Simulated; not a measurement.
# Fe2C2O6, PBEsol +U: a self-consistent calculation at fixed positions

Program: an electronic-structure code (development build), plane waves with its own PAW datasets. The cell matches entry 9015650 of the Crystallography Open Database, at 1.015 times its volume per atom.

## Input

Lengths are in Å, energies in eV and positions fractional. Keys for the starting density, mixing and convergence are left out.

```yaml
crystal:
  lattice:
    - [2.28052743, 1.31666671, 4.62235125]
    - [-2.28052743, 1.31666671, 4.62235125]
    - [0.0, -2.63332336, 4.62235125]
  atoms:
    - { symbol: Fe, position: [0.0, 0.0, 0.0], spin: 4.0 }
    - { symbol: Fe, position: [0.5, 0.5, 0.5], spin: 4.0 }
    - { symbol: C, position: [0.25, 0.25, 0.25] }
    - { symbol: C, position: [0.75, 0.75, 0.75] }
    - { symbol: O, position: [0.5295, 0.9705, 0.25] }
    - { symbol: O, position: [0.25, 0.5295, 0.9705] }
    - { symbol: O, position: [0.9705, 0.25, 0.5295] }
    - { symbol: O, position: [0.4705, 0.0295, 0.75] }
    - { symbol: O, position: [0.75, 0.4705, 0.0295] }
    - { symbol: O, position: [0.0295, 0.75, 0.4705] }
kpoints:
  mp_grid: { grid: [5, 5, 5], shift: [0.0, 0.0, 0.0] }
magnetization:
  spin_polarized: true
scf:
  occupations: { method: tetrahedron }
  lower_state_search: full
hamiltonian:
  pseudopotentials: { kind: paw }
  xc: pbesol
  hubbard:
    projectors: all-electron-ortho-atomic
    sites: [{ species: Fe, l: d, u_eff: 6.59 }]
basis:
  ecutwfc: 420
```

## Result

- Free energy: -12749.7251 eV per cell, -1274.9725 eV per atom (its zero depends on the PAW datasets)
- Valence electrons: 76
- k-points at the start of the run: 63 (the crystal's symmetry wasn't imposed)
- Spin: collinear
- Total spin moment of the cell: about 0.0 μB

Electrons near each atom are the smooth valence density's integral over a sphere (radii in Å: Fe 1.40, C 1.06, O 0.95). The spheres may overlap, only waves up to 11 Å⁻¹ are summed, and the values aren't ionic charges. The spin moments are the program's own, from other spheres that don't overlap.

| Atom | Electrons | Spin moment, μB |
|---|---|---|
| Fe 1 | 15.93 | -3.39 |
| Fe 2 | 15.93 | 3.39 |
| C 3 | 6.12 | 0.00 |
| C 4 | 6.12 | 0.00 |
| O 5 | 6.05 | 0.00 |
| O 6 | 6.06 | 0.00 |
| O 7 | 6.05 | 0.00 |
| O 8 | 6.05 | 0.00 |
| O 9 | 6.06 | 0.00 |
| O 10 | 6.05 | 0.00 |

Long-wave Fourier components of the smooth valence density, as its integral over the cell times exp(-iG·r), in electrons:

| h k l | d, Å | Re | Im |
|---|---|---|---|
| 0 1 0 | 3.799 | 0.03 | 0.00 |
| 0 0 1 | 3.799 | -0.03 | 0.00 |
| 1 1 0 | 3.432 | 13.6 | 0.00 |
| 0 1 1 | 3.432 | 13.5 | 0.00 |
| 1 0 1 | 3.432 | 13.6 | 0.00 |
| 1 2 1 | 2.606 | 29.3 | 0.00 |
| 2 1 1 | 2.606 | 29.3 | 0.00 |
| 1 1 2 | 2.606 | 29.3 | 0.00 |
| 2 2 2 | 2.311 | -5.32 | 0.00 |
| 0 1 -1 | 2.280 | 12.4 | 0.00 |
| 1 0 -1 | 2.280 | 12.3 | 0.00 |
| 1 -1 0 | 2.280 | 12.3 | 0.00 |
| 2 2 1 | 2.270 | 0.20 | 0.00 |
| 2 1 2 | 2.270 | -0.20 | 0.00 |

This state isn't known to be the ground state.
